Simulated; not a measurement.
# Ge2Ga2, a composed functional: a self-consistent calculation at fixed positions

Program: an electronic-structure code (development build), plane waves with its own PAW datasets. The cell is disordered. It was generated, and needn't be a real material.

## Input

Lengths are in Å, energies in eV and positions fractional. Keys for the starting density, mixing and convergence are left out.

```yaml
crystal:
  lattice:
    - [4.125426, -0.283196, 0.258463]
    - [0.045326, 4.660146, -0.603981]
    - [-0.092866, 0.124892, 4.107211]
  atoms:
    - { symbol: Ge, position: [0.535136, 0.249606, 0.899736] }
    - { symbol: Ge, position: [0.178813, 0.716302, 0.869552] }
    - { symbol: Ga, position: [0.025584, 0.333235, 0.339305] }
    - { symbol: Ga, position: [0.681347, 0.820235, 0.423721] }
kpoints:
  mp_grid: { grid: [4, 4, 5], shift: [0.0, 0.5, 0.5] }
magnetization:
  spin_polarized: false
scf:
  occupations: { method: methfessel_paxton, width: 0.1251 }
  lower_state_search: "off"
hamiltonian:
  pseudopotentials: { kind: paw }
  xc: { exchange: { rpbe: 0.35, slater: 0.65 }, correlation: lyp }
basis:
  ecutwfc: 420
```

## Result

- Free energy: -15870.2440 eV per cell, -3967.5610 eV per atom (its zero depends on the PAW datasets)
- Energy extrapolated to zero smearing: -15870.2438 eV per cell
- Valence electrons: 54
- k-points at the start of the run: 40
- Spin: not polarised

Electrons near each atom are the smooth valence density's integral over a sphere (radii in Å: Ge 1.40, Ga 1.40). The spheres may overlap, only waves up to 11 Å⁻¹ are summed, and the values aren't ionic charges.

| Atom | Electrons |
|---|---|
| Ge 1 | 12.75 |
| Ge 2 | 12.78 |
| Ga 3 | 11.94 |
| Ga 4 | 11.87 |

Long-wave Fourier components of the smooth valence density, as its integral over the cell times exp(-iG·r), in electrons:

| h k l | d, Å | Re | Im |
|---|---|---|---|
| 0 1 0 | 4.667 | -3.23 | 0.14 |
| 1 0 0 | 4.132 | -0.12 | 0.17 |
| 0 0 1 | 4.088 | 1.85 | 1.09 |
| 0 1 -1 | 3.233 | 1.76 | -5.22 |
| 1 -1 0 | 3.195 | -9.23 | 3.88 |
| 1 1 0 | 3.002 | -5.07 | 8.38 |
| 1 0 1 | 2.953 | 1.52 | -18.9 |
| 0 1 1 | 2.938 | -6.40 | -3.82 |
| 1 0 -1 | 2.861 | -13.4 | -2.37 |
| 1 -1 1 | 2.635 | 5.54 | -25.8 |
| 1 1 -1 | 2.466 | 29.9 | -0.50 |
| 1 -1 -1 | 2.414 | -25.4 | -10.2 |
| 1 1 1 | 2.376 | 1.94 | 26.8 |
| 0 2 0 | 2.334 | -24.4 | 9.27 |

This state isn't known to be the ground state.
